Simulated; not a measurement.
# P4Eu4Cd4, PBE: a self-consistent calculation at fixed positions

Program: an electronic-structure code (development build), plane waves with its own PAW datasets. The cell is a known structure type with other elements put in, at an estimated volume. It was generated, and needn't be a real material.

## Input

Lengths are in Å, energies in eV and positions fractional. Keys for the starting density, mixing and convergence are left out.

```yaml
crystal:
  lattice:
    - [2.22745086, 3.85806055, 0.0]
    - [-2.22745086, 3.85806055, 8.5296953]
    - [4.45490173, 0.0, 8.5296953]
  atoms:
    - { symbol: P, position: [0.375, 0.2917, 0.9583] }
    - { symbol: P, position: [0.875, 0.7917, 0.4583] }
    - { symbol: P, position: [0.12495, 0.20835, 0.54165] }
    - { symbol: P, position: [0.62495, 0.70835, 0.04165] }
    - { symbol: Eu, position: [0.0, 0.0, 0.0] }
    - { symbol: Eu, position: [0.5, 0.5, 0.5] }
    - { symbol: Eu, position: [0.25, 0.75, 0.75] }
    - { symbol: Eu, position: [0.75, 0.25, 0.25] }
    - { symbol: Cd, position: [0.125, 0.5417, 0.2083] }
    - { symbol: Cd, position: [0.625, 0.0417, 0.7083] }
    - { symbol: Cd, position: [0.37495, 0.95835, 0.29165] }
    - { symbol: Cd, position: [0.87495, 0.45835, 0.79165] }
kpoints:
  mp_grid: { grid: [4, 3, 3], shift: [0.0, 0.5, 0.5] }
magnetization:
  spin_polarized: true
scf:
  occupations: { method: fermi_dirac, width: 0.0303 }
hamiltonian:
  pseudopotentials: { kind: paw }
  xc: pbe
basis:
  ecutwfc: 420
```

## Result

- Free energy: -71113.2099 eV per cell, -5926.1008 eV per atom (its zero depends on the PAW datasets)
- Energy extrapolated to zero smearing: -71113.1987 eV per cell
- Valence electrons: 168
- k-points at the start of the run: 19
- Spin: collinear
- Total spin moment of the cell: about 29.4 μB

Electrons near each atom are the smooth valence density's integral over a sphere (radii in Å: P 1.39, Eu 1.40, Cd 1.40). The spheres may overlap, only waves up to 11 Å⁻¹ are summed, and the values aren't ionic charges. The spin moments are the program's own, from other spheres that don't overlap.

| Atom | Electrons | Spin moment, μB |
|---|---|---|
| P 1 | 4.45 | -0.03 |
| P 2 | 4.45 | -0.03 |
| P 3 | 4.45 | -0.03 |
| P 4 | 4.45 | -0.03 |
| Eu 5 | 14.79 | 6.91 |
| Eu 6 | 14.79 | 6.91 |
| Eu 7 | 14.79 | 6.91 |
| Eu 8 | 14.79 | 6.91 |
| Cd 9 | 18.91 | 0.03 |
| Cd 10 | 18.91 | 0.03 |
| Cd 11 | 18.91 | 0.03 |
| Cd 12 | 18.91 | 0.03 |

Long-wave Fourier components of the smooth valence density, as its integral over the cell times exp(-iG·r), in electrons:

| h k l | d, Å | Re | Im |
|---|---|---|---|
| 0 2 2 | 4.265 | -27.1 | 0.00 |
| 1 1 0 | 3.858 | 10.3 | 0.00 |
| 0 1 -1 | 3.858 | 10.2 | 0.01 |
| 1 0 1 | 3.858 | 10.3 | -0.01 |
| 1 2 1 | 3.515 | -42.8 | 0.00 |
| 1 0 -1 | 3.515 | 42.8 | 0.00 |
| 0 2 0 | 3.515 | 42.8 | -0.01 |
| 0 0 2 | 3.515 | -42.8 | -0.01 |
| 1 1 2 | 3.515 | 42.8 | 0.01 |
| 1 -1 0 | 3.515 | -42.8 | -0.01 |
| 1 3 2 | 2.861 | 66.4 | 0.00 |
| 1 -1 -2 | 2.861 | 66.4 | 0.00 |
| 0 3 1 | 2.861 | 66.4 | -0.01 |
| 0 1 3 | 2.861 | 66.4 | 0.01 |

This state isn't known to be the ground state.
